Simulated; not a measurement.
# Cs2YCl6K, a composed functional: a self-consistent calculation at fixed positions

Program: an electronic-structure code (development build), plane waves with its own PAW datasets. The cell is a known structure type with other elements put in, at an estimated volume. It was generated, and needn't be a real material.

## Input

Lengths are in Å, energies in eV and positions fractional. Keys for the starting density, mixing and convergence are left out.

```yaml
crystal:
  lattice:
    - [0.0, 5.409723, 5.409723]
    - [5.409723, 0.0, 5.409723]
    - [5.409723, 5.409723, 0.0]
  atoms:
    - { symbol: Cs, position: [0.25, 0.25, 0.25] }
    - { symbol: Cs, position: [0.75, 0.75, 0.75] }
    - { symbol: "Y", position: [0.0, 0.0, 0.0] }
    - { symbol: Cl, position: [0.7561, 0.2439, 0.2439] }
    - { symbol: Cl, position: [0.2439, 0.7561, 0.2439] }
    - { symbol: Cl, position: [0.2439, 0.7561, 0.7561] }
    - { symbol: Cl, position: [0.7561, 0.2439, 0.7561] }
    - { symbol: Cl, position: [0.2439, 0.2439, 0.7561] }
    - { symbol: Cl, position: [0.7561, 0.7561, 0.2439] }
    - { symbol: K, position: [0.5, 0.5, 0.5] }
kpoints:
  mp_grid: { grid: [3, 3, 3], shift: [0.0, 0.0, 0.0] }
magnetization:
  spin_polarized: false
scf:
  occupations: { method: fermi_dirac }
  lower_state_search: "off"
hamiltonian:
  pseudopotentials: { kind: paw }
  xc: { exchange: rpbe, correlation: lda }
basis:
  ecutwfc: 420
```

## Result

- Free energy: -23580.0212 eV per cell, -2358.0021 eV per atom (its zero depends on the PAW datasets)
- Energy extrapolated to zero smearing: -23580.0212 eV per cell
- Valence electrons: 80
- k-points at the start of the run: 4
- Spin: not polarised

Electrons near each atom are the smooth valence density's integral over a sphere (radii in Å: Cs 1.40, Y 1.40, Cl 1.28, K 1.40). The spheres may overlap, only waves up to 11 Å⁻¹ are summed, and the values aren't ionic charges.

| Atom | Electrons |
|---|---|
| Cs 1 | 6.70 |
| Cs 2 | 6.70 |
| Y 3 | 8.80 |
| Cl 4 | 6.32 |
| Cl 5 | 6.32 |
| Cl 6 | 6.32 |
| Cl 7 | 6.32 |
| Cl 8 | 6.32 |
| Cl 9 | 6.32 |
| K 10 | 7.99 |

Long-wave Fourier components of the smooth valence density, as its integral over the cell times exp(-iG·r), in electrons:

| h k l | d, Å | Re | Im |
|---|---|---|---|
| 0 0 1 | 6.247 | 2.55 | 0.00 |
| 0 1 0 | 6.247 | 2.55 | 0.00 |
| 1 0 0 | 6.247 | 2.55 | 0.00 |
| 1 1 1 | 6.247 | 2.55 | 0.00 |
| 0 1 1 | 5.410 | 14.8 | 0.00 |
| 1 0 1 | 5.410 | 14.8 | 0.00 |
| 1 1 0 | 5.410 | 14.8 | 0.00 |
| 0 1 -1 | 3.825 | 12.1 | 0.00 |
| 1 0 -1 | 3.825 | 12.1 | 0.00 |
| 1 1 2 | 3.825 | 12.1 | 0.00 |
| 1 2 1 | 3.825 | 12.1 | 0.00 |
| 1 -1 0 | 3.825 | 12.1 | 0.00 |
| 2 1 1 | 3.825 | 12.1 | 0.00 |
| 0 1 2 | 3.262 | -0.09 | 0.00 |

This state isn't known to be the ground state.
